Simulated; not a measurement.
# MnS, r2SCAN: a self-consistent calculation at fixed positions

Program: an electronic-structure code (development build), plane waves with its own PAW datasets. The cell is a known structure type with other elements put in, at an estimated volume. It was generated, and needn't be a real material.

## Input

Lengths are in Å, energies in eV and positions fractional. Keys for the starting density, mixing and convergence are left out.

```yaml
crystal:
  lattice:
    - [0.0, 2.78816, 2.78816]
    - [2.78816, 0.0, 2.78816]
    - [2.78816, 2.78816, 0.0]
  atoms:
    - { symbol: Mn, position: [0.0, 0.0, 0.0] }
    - { symbol: S, position: [0.25, 0.25, 0.25] }
kpoints:
  mp_grid: { grid: [6, 6, 6], shift: [0.0, 0.0, 0.0] }
magnetization:
  spin_polarized: false
scf:
  occupations: { method: fermi_dirac, width: 0.0128 }
  lower_state_search: "off"
hamiltonian:
  pseudopotentials: { kind: paw }
  xc: r2scan
basis:
  ecutwfc: 500
```

## Result

- Free energy: -4808.9791 eV per cell, -2404.4895 eV per atom (its zero depends on the PAW datasets)
- Energy extrapolated to zero smearing: -4808.9782 eV per cell
- Valence electrons: 21
- k-points at the start of the run: 16
- Spin: not polarised

Electrons near each atom are the smooth valence density's integral over a sphere (radii in Å: Mn 1.40, S 1.32). The spheres may overlap, only waves up to 11 Å⁻¹ are summed, and the values aren't ionic charges.

| Atom | Electrons |
|---|---|
| Mn 1 | 14.23 |
| S 2 | 5.36 |

Long-wave Fourier components of the smooth valence density, as its integral over the cell times exp(-iG·r), in electrons:

| h k l | d, Å | Re | Im |
|---|---|---|---|
| 0 0 1 | 3.220 | 10.8 | -2.93 |
| 0 1 0 | 3.220 | 10.8 | -2.93 |
| 1 0 0 | 3.220 | 10.8 | -2.93 |
| 1 1 1 | 3.220 | 10.8 | 2.93 |
| 0 1 1 | 2.788 | 7.68 | 0.00 |
| 1 0 1 | 2.788 | 7.68 | 0.00 |
| 1 1 0 | 2.788 | 7.68 | 0.00 |
| 0 1 -1 | 1.972 | 8.13 | 0.00 |
| 1 0 -1 | 1.972 | 8.13 | 0.00 |
| 1 1 2 | 1.972 | 8.13 | 0.00 |
| 1 -1 0 | 1.972 | 8.13 | 0.00 |
| 1 2 1 | 1.972 | 8.13 | 0.00 |
| 2 1 1 | 1.972 | 8.13 | 0.00 |
| 1 1 -1 | 1.681 | 6.17 | -0.14 |

This state isn't known to be the ground state.
